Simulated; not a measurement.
# Sc2Bi2, PBE0: a self-consistent calculation at fixed positions

Program: an electronic-structure code (development build), plane waves with its own PAW datasets. The cell is a known structure type with other elements put in, then strained and with its atoms displaced. It was generated, and needn't be a real material.

## Input

Lengths are in Å, energies in eV and positions fractional. Keys for the starting density, mixing and convergence are left out.

```yaml
crystal:
  lattice:
    - [4.33947, 0.00895, 0.014819]
    - [-2.161984, 3.738098, -0.010681]
    - [0.021091, -0.005376, 6.158082]
  atoms:
    - { symbol: Sc, position: [0.983682, 0.993724, 0.993657] }
    - { symbol: Sc, position: [0.991583, 0.001145, 0.496004] }
    - { symbol: Bi, position: [0.335738, 0.66993, 0.252741] }
    - { symbol: Bi, position: [0.650467, 0.33027, 0.745695] }
kpoints:
  mp_grid: { grid: [3, 3, 2], shift: [0, 0, 0] }
magnetization:
  spin_polarized: false
scf:
  occupations: { method: gaussian, width: 0.1988 }
hamiltonian:
  pseudopotentials: { kind: paw }
  xc: pbe0
basis:
  ecutwfc: 420
```

## Result

The hybrid ran on the mesh above. Its free energy and density were then corrected to a 5×5×3 mesh, by adding the change that a PBE run showed between the two meshes.

- Free energy: -29069.4567 eV per cell, -7267.3642 eV per atom (its zero depends on the PAW datasets)
- Valence electrons: 52
- k-points at the start of the run: 10
- Spin: not polarised

Electrons near each atom are the smooth valence density's integral over a sphere (radii in Å: Sc 1.40, Bi 1.40). The spheres may overlap, only waves up to 11 Å⁻¹ are summed, and the values aren't ionic charges.

| Atom | Electrons |
|---|---|
| Sc 1 | 9.54 |
| Sc 2 | 9.57 |
| Bi 3 | 13.15 |
| Bi 4 | 13.15 |

Long-wave Fourier components of the smooth valence density, as its integral over the cell times exp(-iG·r), in electrons:

| h k l | d, Å | Re | Im |
|---|---|---|---|
| 0 0 1 | 6.158 | -0.57 | 0.13 |
| 1 0 0 | 3.761 | 4.01 | 0.69 |
| 1 -1 0 | 3.747 | 5.67 | 0.51 |
| 0 1 0 | 3.743 | 5.35 | 0.24 |
| 1 0 1 | 3.217 | -14.1 | -0.25 |
| 1 -1 1 | 3.211 | 15.2 | 0.86 |
| 1 0 -1 | 3.203 | 14.3 | 0.79 |
| 0 1 -1 | 3.201 | -14.7 | 0.29 |
| 0 1 1 | 3.196 | 15.0 | 0.47 |
| 1 -1 -1 | 3.192 | -14.8 | -0.66 |
| 0 0 2 | 3.079 | -3.75 | 0.66 |
| 1 0 2 | 2.388 | 16.7 | 1.79 |
| 1 -1 2 | 2.387 | 14.9 | 1.53 |
| 0 1 -2 | 2.380 | 16.0 | -0.54 |

This state isn't known to be the ground state.
